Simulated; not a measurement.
# Bi2O2IBr, PBE: a self-consistent calculation at fixed positions

Program: an electronic-structure code (development build), plane waves with its own PAW datasets. The cell is a crystal's, with a point defect. It was generated, and needn't be a real material.

## Input

Lengths are in Å, energies in eV and positions fractional. Keys for the starting density, mixing and convergence are left out.

```yaml
crystal:
  lattice:
    - [3.898433, -0.031428, -0.003993]
    - [-0.031428, 3.962673, 0.008663]
    - [-0.009153, 0.019857, 9.13217]
  atoms:
    - { symbol: Bi, position: [0.230297, 0.275232, 0.151852] }
    - { symbol: Bi, position: [0.793985, 0.758015, 0.8633] }
    - { symbol: O, position: [0.25546, 0.766714, 0.016889] }
    - { symbol: O, position: [0.735969, 0.231431, 0.992308] }
    - { symbol: I, position: [0.244496, 0.196167, 0.671253] }
    - { symbol: Br, position: [0.791025, 0.770736, 0.355307] }
kpoints:
  mp_grid: { grid: [5, 5, 2], shift: [0.0, 0.5, 0.0] }
magnetization:
  spin_polarized: false
scf:
  occupations: { method: fermi_dirac }
  lower_state_search: "off"
hamiltonian:
  pseudopotentials: { kind: paw }
  xc: pbe
basis:
  ecutwfc: 420
```

## Result

- Free energy: -36224.8409 eV per cell, -6037.4735 eV per atom (its zero depends on the PAW datasets)
- Energy extrapolated to zero smearing: -36224.8409 eV per cell
- Valence electrons: 66
- k-points at the start of the run: 26
- Spin: not polarised

Electrons near each atom are the smooth valence density's integral over a sphere (radii in Å: Bi 1.40, O 0.95, I 1.40, Br 1.40). The spheres may overlap, only waves up to 11 Å⁻¹ are summed, and the values aren't ionic charges.

| Atom | Electrons |
|---|---|
| Bi 1 | 12.53 |
| Bi 2 | 12.66 |
| O 3 | 5.62 |
| O 4 | 5.61 |
| I 5 | 15.13 |
| Br 6 | 6.02 |

Long-wave Fourier components of the smooth valence density, as its integral over the cell times exp(-iG·r), in electrons:

| h k l | d, Å | Re | Im |
|---|---|---|---|
| 0 0 1 | 9.132 | 17.0 | 7.85 |
| 0 0 2 | 4.566 | -3.14 | -6.47 |
| 0 1 0 | 3.962 | 4.74 | -7.28 |
| 1 0 0 | 3.898 | 4.74 | -8.47 |
| 0 1 1 | 3.641 | -2.57 | 8.19 |
| 0 1 -1 | 3.629 | -0.63 | -0.89 |
| 1 0 -1 | 3.588 | 2.67 | 3.23 |
| 1 0 1 | 3.583 | -0.91 | 4.33 |
| 0 0 3 | 3.044 | 7.31 | -0.82 |
| 0 1 2 | 2.999 | -25.0 | 4.88 |
| 0 1 -2 | 2.986 | 23.6 | 6.83 |
| 1 0 -2 | 2.967 | 25.4 | 4.78 |
| 1 0 2 | 2.962 | -28.5 | 7.89 |
| 1 -1 0 | 2.801 | 17.0 | -2.95 |

This state isn't known to be the ground state.
